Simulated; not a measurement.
# NaSnB2O6, r2SCAN: a self-consistent calculation at fixed positions

Program: an electronic-structure code (development build), plane waves with its own PAW datasets. The cell is a known structure type with other elements put in, at an estimated volume. It was generated, and needn't be a real material.

## Input

Lengths are in Å, energies in eV and positions fractional. Keys for the starting density, mixing and convergence are left out.

```yaml
crystal:
  lattice:
    - [2.367959, 4.101425, 0.0]
    - [-2.367959, 4.101425, 0.0]
    - [-2.367959, 1.367138, 5.225304]
  atoms:
    - { symbol: Na, position: [0.0, 0.0, 0.0] }
    - { symbol: Sn, position: [0.5, 0.0, 0.5] }
    - { symbol: B, position: [0.2395, 0.521, 0.7185] }
    - { symbol: B, position: [0.7605, 0.479, 0.2815] }
    - { symbol: O, position: [0.508, 0.219, 0.7251] }
    - { symbol: O, position: [0.273, 0.7829, 0.7251] }
    - { symbol: O, position: [0.9441, 0.5479, 0.7251] }
    - { symbol: O, position: [0.492, 0.781, 0.2749] }
    - { symbol: O, position: [0.727, 0.2171, 0.2749] }
    - { symbol: O, position: [0.0559, 0.4521, 0.2749] }
kpoints:
  mp_grid: { grid: [5, 5, 4], shift: [0.0, 0.5, 0.0] }
magnetization:
  spin_polarized: false
scf:
  occupations: { method: cold, width: 0.0184 }
  lower_state_search: "off"
hamiltonian:
  pseudopotentials: { kind: paw }
  xc: r2scan
basis:
  ecutwfc: 500
```

## Result

- Free energy: -11256.4980 eV per cell, -1125.6498 eV per atom (its zero depends on the PAW datasets)
- Energy extrapolated to zero smearing: -11256.4978 eV per cell
- Valence electrons: 65
- k-points at the start of the run: 51
- Spin: not polarised

Electrons near each atom are the smooth valence density's integral over a sphere (radii in Å: Na 1.40, Sn 1.40, B 1.15, O 0.95). The spheres may overlap, only waves up to 11 Å⁻¹ are summed, and the values aren't ionic charges.

| Atom | Electrons |
|---|---|
| Na 1 | 8.50 |
| Sn 2 | 13.03 |
| B 3 | 5.78 |
| B 4 | 5.78 |
| O 5 | 5.95 |
| O 6 | 5.95 |
| O 7 | 5.95 |
| O 8 | 5.95 |
| O 9 | 5.95 |
| O 10 | 5.95 |

Long-wave Fourier components of the smooth valence density, as its integral over the cell times exp(-iG·r), in electrons:

| h k l | d, Å | Re | Im |
|---|---|---|---|
| 0 0 1 | 5.225 | -9.13 | 0.00 |
| 1 0 0 | 3.968 | -4.18 | 0.00 |
| 1 1 0 | 3.968 | -4.18 | 0.00 |
| 0 1 1 | 3.968 | -4.18 | 0.00 |
| 1 0 -1 | 3.634 | 7.87 | 0.00 |
| 1 1 1 | 3.634 | 7.87 | 0.00 |
| 0 1 0 | 3.634 | 7.87 | 0.00 |
| 1 0 1 | 2.833 | 21.6 | 0.00 |
| 1 1 -1 | 2.833 | 21.6 | 0.00 |
| 0 1 2 | 2.833 | 21.6 | 0.00 |
| 0 0 2 | 2.613 | -11.7 | 0.00 |
| 1 0 -2 | 2.491 | 2.84 | 0.00 |
| 1 1 2 | 2.491 | 2.84 | 0.00 |
| 0 1 -1 | 2.491 | 2.84 | 0.00 |

This state isn't known to be the ground state.
